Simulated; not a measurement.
# NaS2Cr, LDA: a self-consistent calculation at fixed positions

Program: an electronic-structure code (development build), plane waves with its own PAW datasets. The cell matches entry 1538537 of the Crystallography Open Database, at 1.043 times its volume per atom.

## Input

Lengths are in Å, energies in eV and positions fractional. Keys for the starting density, mixing and convergence are left out.

```yaml
crystal:
  lattice:
    - [1.79201819, 1.03462429, 6.58865355]
    - [-1.79201819, 1.03462429, 6.58865355]
    - [0.0, -2.06924858, 6.58865355]
  atoms:
    - { symbol: Na, position: [0.5, 0.5, 0.5] }
    - { symbol: S, position: [0.263, 0.263, 0.263] }
    - { symbol: S, position: [0.737, 0.737, 0.737] }
    - { symbol: Cr, position: [0.0, 0.0, 0.0] }
kpoints:
  mp_grid: { grid: [6, 6, 6], shift: [0.5, 0.5, 0.5] }
magnetization:
  spin_polarized: false
scf:
  occupations: { method: methfessel_paxton, width: 0.0108 }
  lower_state_search: "off"
hamiltonian:
  pseudopotentials: { kind: paw }
  xc: lda
basis:
  ecutwfc: 420
```

## Result

- Free energy: -6530.9221 eV per cell, -1632.7305 eV per atom (its zero depends on the PAW datasets)
- Energy extrapolated to zero smearing: -6530.9221 eV per cell
- Valence electrons: 35
- k-points at the start of the run: 28
- Spin: not polarised

Electrons near each atom are the smooth valence density's integral over a sphere (radii in Å: Na 1.40, S 1.32, Cr 1.40). The spheres may overlap, only waves up to 11 Å⁻¹ are summed, and the values aren't ionic charges.

| Atom | Electrons |
|---|---|
| Na 1 | 8.34 |
| S 2 | 5.30 |
| S 3 | 5.30 |
| Cr 4 | 13.20 |

Long-wave Fourier components of the smooth valence density, as its integral over the cell times exp(-iG·r), in electrons:

| h k l | d, Å | Re | Im |
|---|---|---|---|
| 1 1 1 | 6.589 | 6.91 | 0.00 |
| 2 2 2 | 3.294 | 11.3 | 0.00 |
| 0 1 0 | 3.066 | 2.33 | 0.00 |
| 1 0 0 | 3.066 | 2.33 | 0.00 |
| 0 0 1 | 3.066 | 2.33 | 0.00 |
| 0 1 1 | 2.961 | 10.8 | 0.00 |
| 1 0 1 | 2.961 | 10.8 | 0.00 |
| 1 1 0 | 2.961 | 10.8 | 0.00 |
| 1 1 2 | 2.628 | 18.5 | 0.00 |
| 2 1 1 | 2.628 | 18.5 | 0.00 |
| 1 2 1 | 2.628 | 18.5 | 0.00 |
| 2 1 2 | 2.441 | 0.64 | 0.00 |
| 1 2 2 | 2.441 | 0.64 | 0.00 |
| 2 2 1 | 2.441 | 0.64 | 0.00 |

This state isn't known to be the ground state.
